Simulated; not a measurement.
# Ga12Al2Bi2, PBE: a self-consistent calculation at fixed positions

Program: an electronic-structure code (development build), plane waves with its own PAW datasets. The cell is a slab in vacuum. It was generated, and needn't be a real material.

## Input

Lengths are in Å, energies in eV and positions fractional. Keys for the starting density, mixing and convergence are left out.

```yaml
crystal:
  lattice:
    - [6.750047, 0.0, 0.0]
    - [-1.062504, -6.698822, 0.0]
    - [0.0, 0.0, 18.595124]
  atoms:
    - { symbol: Ga, position: [0.347676, 0.558028, 0.343573] }
    - { symbol: Ga, position: [0.259495, 0.117465, 0.07861] }
    - { symbol: Al, position: [0.058717, 0.491307, 0.289082] }
    - { symbol: Al, position: [0.563597, 0.186997, 0.139468] }
    - { symbol: Bi, position: [0.507877, 0.195957, 0.340054] }
    - { symbol: Bi, position: [0.106001, 0.454249, 0.088504] }
    - { symbol: Ga, position: [0.219756, 0.012835, 0.375301] }
    - { symbol: Ga, position: [0.403292, 0.692902, 0.056636] }
    - { symbol: Ga, position: [0.997001, 0.214647, 0.233279] }
    - { symbol: Ga, position: [0.602499, 0.444815, 0.192511] }
    - { symbol: Ga, position: [0.82548, 0.538578, 0.334834] }
    - { symbol: Ga, position: [0.790676, 0.097714, 0.073687] }
    - { symbol: Ga, position: [0.106106, 0.708504, 0.188137] }
    - { symbol: Ga, position: [0.530131, 0.928183, 0.234866] }
    - { symbol: Ga, position: [0.902702, 0.643787, 0.032767] }
    - { symbol: Ga, position: [0.750661, 0.995202, 0.378912] }
kpoints:
  mp_grid: { grid: [3, 3, 1], shift: [0.0, 0.0, 0.0] }
magnetization:
  spin_polarized: false
scf:
  occupations: { method: fermi_dirac }
  lower_state_search: "off"
hamiltonian:
  pseudopotentials: { kind: paw }
  xc: pbe
basis:
  ecutwfc: 420
```

## Result

- Free energy: -71244.8041 eV per cell, -4452.8003 eV per atom (its zero depends on the PAW datasets)
- Energy extrapolated to zero smearing: -71244.6752 eV per cell
- Valence electrons: 192
- k-points at the start of the run: 5
- Spin: not polarised

Electrons near each atom are the smooth valence density's integral over a sphere (radii in Å: Ga 1.40, Al 1.40, Bi 1.40). The spheres may overlap, only waves up to 11 Å⁻¹ are summed, and the values aren't ionic charges.

| Atom | Electrons |
|---|---|
| Ga 1 | 11.90 |
| Ga 2 | 11.90 |
| Al 3 | 3.32 |
| Al 4 | 2.94 |
| Bi 5 | 13.27 |
| Bi 6 | 13.32 |
| Ga 7 | 12.03 |
| Ga 8 | 11.83 |
| Ga 9 | 11.92 |
| Ga 10 | 12.03 |
| Ga 11 | 12.14 |
| Ga 12 | 11.92 |
| Ga 13 | 11.98 |
| Ga 14 | 11.85 |
| Ga 15 | 11.97 |
| Ga 16 | 11.87 |

Long-wave Fourier components of the smooth valence density, as its integral over the cell times exp(-iG·r), in electrons:

| h k l | d, Å | Re | Im |
|---|---|---|---|
| 0 0 1 | 18.595 | 33.1 | -133 |
| 0 0 2 | 9.298 | -20.1 | -9.30 |
| 0 1 0 | 6.699 | -2.27 | -4.75 |
| 1 0 0 | 6.667 | 0.51 | -4.20 |
| 0 1 1 | 6.302 | -23.6 | 8.71 |
| 0 1 -1 | 6.302 | -6.24 | 5.82 |
| 1 0 1 | 6.276 | 13.7 | -1.59 |
| 1 0 -1 | 6.276 | 17.5 | -11.2 |
| 0 0 3 | 6.198 | 40.2 | -41.0 |
| 0 1 2 | 5.435 | 5.76 | 23.3 |
| 0 1 -2 | 5.435 | 0.57 | -3.14 |
| 1 0 2 | 5.418 | 2.25 | -20.7 |
| 1 0 -2 | 5.418 | 20.0 | 11.1 |
| 1 -1 0 | 5.146 | -20.2 | 1.54 |

This state isn't known to be the ground state.
